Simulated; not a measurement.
# O3SmClBi2, PBE +U: a self-consistent calculation at fixed positions

Program: an electronic-structure code (development build), plane waves with its own PAW datasets. The cell is a crystal's, with a point defect. It was generated, and needn't be a real material.

## Input

Lengths are in Å, energies in eV and positions fractional. Keys for the starting density, mixing and convergence are left out.

```yaml
crystal:
  lattice:
    - [3.823557, -0.039914, -0.023879]
    - [-0.039914, 3.84105, -0.049973]
    - [-0.05498, -0.11506, 8.996855]
  atoms:
    - { symbol: O, position: [0.483768, 0.009503, 0.853743] }
    - { symbol: O, position: [0.034575, 0.50375, 0.837179] }
    - { symbol: O, position: [0.593948, 0.02387, 0.146838] }
    - { symbol: Sm, position: [0.016932, 0.02725, 0.001629], spin: 5.0 }
    - { symbol: Cl, position: [0.012246, 0.990854, 0.488588] }
    - { symbol: Bi, position: [0.474046, 0.482806, 0.723057] }
    - { symbol: Bi, position: [0.53304, 0.464494, 0.281989] }
kpoints:
  mp_grid: { grid: [5, 5, 2], shift: [0.0, 0.0, 0.0] }
magnetization:
  spin_polarized: true
scf:
  occupations: { method: fermi_dirac }
hamiltonian:
  pseudopotentials: { kind: paw }
  xc: pbe
  hubbard:
    sites: [{ species: Sm, l: f, u_eff: 5.16 }]
    projectors: all-electron-ortho-atomic
basis:
  ecutwfc: 420
```

## Result

- Free energy: -35821.5033 eV per cell, -5117.3576 eV per atom (its zero depends on the PAW datasets)
- Energy extrapolated to zero smearing: -35821.4797 eV per cell
- Valence electrons: 71
- k-points at the start of the run: 26
- Spin: collinear
- Total spin moment of the cell: about 5.1 μB

Electrons near each atom are the smooth valence density's integral over a sphere (radii in Å: O 0.95, Sm 1.40, Cl 1.28, Bi 1.40). The spheres may overlap, only waves up to 11 Å⁻¹ are summed, and the values aren't ionic charges. The spin moments are the program's own, from other spheres that don't overlap.

| Atom | Electrons | Spin moment, μB |
|---|---|---|
| O 1 | 5.73 | -0.02 |
| O 2 | 5.77 | -0.02 |
| O 3 | 5.74 | -0.03 |
| Sm 4 | 13.86 | 4.88 |
| Cl 5 | 6.18 | 0.00 |
| Bi 6 | 12.88 | 0.00 |
| Bi 7 | 12.77 | 0.00 |

Eigenvalues of the Hubbard occupation matrices (spin up; spin down):

- Sm 4 4f: 0.06 0.15 1.00 1.00 1.00 1.00 1.00; 0.00 0.00 0.00 0.01 0.01 0.01 0.03

Long-wave Fourier components of the smooth valence density, as its integral over the cell times exp(-iG·r), in electrons:

| h k l | d, Å | Re | Im |
|---|---|---|---|
| 0 0 1 | 8.994 | 13.2 | 4.39 |
| 0 0 2 | 4.497 | -8.61 | 5.94 |
| 0 1 0 | 3.840 | 0.88 | -5.68 |
| 1 0 0 | 3.823 | -8.12 | 0.17 |
| 0 1 -1 | 3.565 | 13.9 | 2.65 |
| 1 0 -1 | 3.534 | -0.65 | -2.99 |
| 1 0 1 | 3.502 | 12.7 | 2.75 |
| 0 1 1 | 3.498 | 10.8 | -6.52 |
| 0 0 3 | 2.998 | 0.51 | -0.95 |
| 0 1 -2 | 2.958 | 26.0 | 5.18 |
| 1 0 -2 | 2.931 | 23.2 | -4.69 |
| 1 0 2 | 2.894 | 28.2 | 1.53 |
| 0 1 2 | 2.883 | 25.0 | -2.66 |
| 1 -1 0 | 2.738 | 12.2 | -0.49 |

This state isn't known to be the ground state. An open f shell has many self-consistent states, and a run often ends in a higher one.
